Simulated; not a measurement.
# Rh3Th, PBE with spin-orbit coupling: a self-consistent calculation at fixed positions

Program: an electronic-structure code (development build), plane waves with its own PAW datasets. The cell is strained, with displaced atoms. It was generated, and needn't be a real material.

## Input

Lengths are in Å, energies in eV and positions fractional. Keys for the starting density, mixing and convergence are left out.

```yaml
crystal:
  lattice:
    - [4.135773, -0.003506, 0.009123]
    - [-0.003506, 4.095428, 0.008758]
    - [0.009123, 0.008758, 4.108518]
  atoms:
    - { symbol: Rh, position: [0.959656, 0.484169, 0.529482], spin: 1, spin_axis: [0.00222, 0.00213, 1.0] }
    - { symbol: Rh, position: [0.470672, 0.992462, 0.509632], spin: 1, spin_axis: [0.00222, 0.00213, 1.0] }
    - { symbol: Rh, position: [0.480889, 0.459067, 0.006125], spin: 1, spin_axis: [0.00222, 0.00213, 1.0] }
    - { symbol: Th, position: [0.955511, 0.007154, 0.983263] }
kpoints:
  mp_grid: { grid: [4, 5, 5], shift: [0.0, 0.0, 0.0] }
magnetization:
  noncollinear: true
  spin_orbit: true
scf:
  occupations: { method: fermi_dirac }
hamiltonian:
  pseudopotentials: { kind: paw_fr }
  xc: pbe
basis:
  ecutwfc: 420
```

## Result

- Free energy: -32523.6427 eV per cell, -8130.9107 eV per atom (its zero depends on the PAW datasets)
- Energy extrapolated to zero smearing: -32523.5745 eV per cell
- Valence electrons: 63
- k-points at the start of the run: 100
- Spin: spinor wavefunctions, with every site's spin moment under 0.01 μB

Electrons near each atom are the smooth valence density's integral over a sphere (radii in Å: Rh 1.40, Th 1.40). The spheres may overlap, only waves up to 11 Å⁻¹ are summed, and the values aren't ionic charges.

| Atom | Electrons |
|---|---|
| Rh 1 | 16.37 |
| Rh 2 | 16.33 |
| Rh 3 | 16.36 |
| Th 4 | 8.88 |

Long-wave Fourier components of the smooth valence density, as its integral over the cell times exp(-iG·r), in electrons:

| h k l | d, Å | Re | Im |
|---|---|---|---|
| 1 0 0 | 4.136 | -7.12 | 1.11 |
| 0 0 1 | 4.109 | -6.56 | 3.42 |
| 0 1 0 | 4.095 | -6.30 | -4.35 |
| 1 0 1 | 2.921 | -7.11 | 1.14 |
| 1 -1 0 | 2.913 | -6.88 | -3.28 |
| 1 0 -1 | 2.908 | -6.05 | -2.93 |
| 1 1 0 | 2.908 | -6.71 | -1.32 |
| 0 1 1 | 2.907 | -6.58 | -2.82 |
| 0 1 -1 | 2.894 | -6.74 | -1.80 |
| 1 1 1 | 2.380 | 26.6 | 6.36 |
| 1 -1 1 | 2.376 | 27.0 | -0.25 |
| 1 -1 -1 | 2.376 | 26.7 | 4.08 |
| 1 1 -1 | 2.366 | 25.0 | 10.4 |
| 2 0 0 | 2.068 | 20.5 | 8.24 |

This state isn't known to be the ground state.
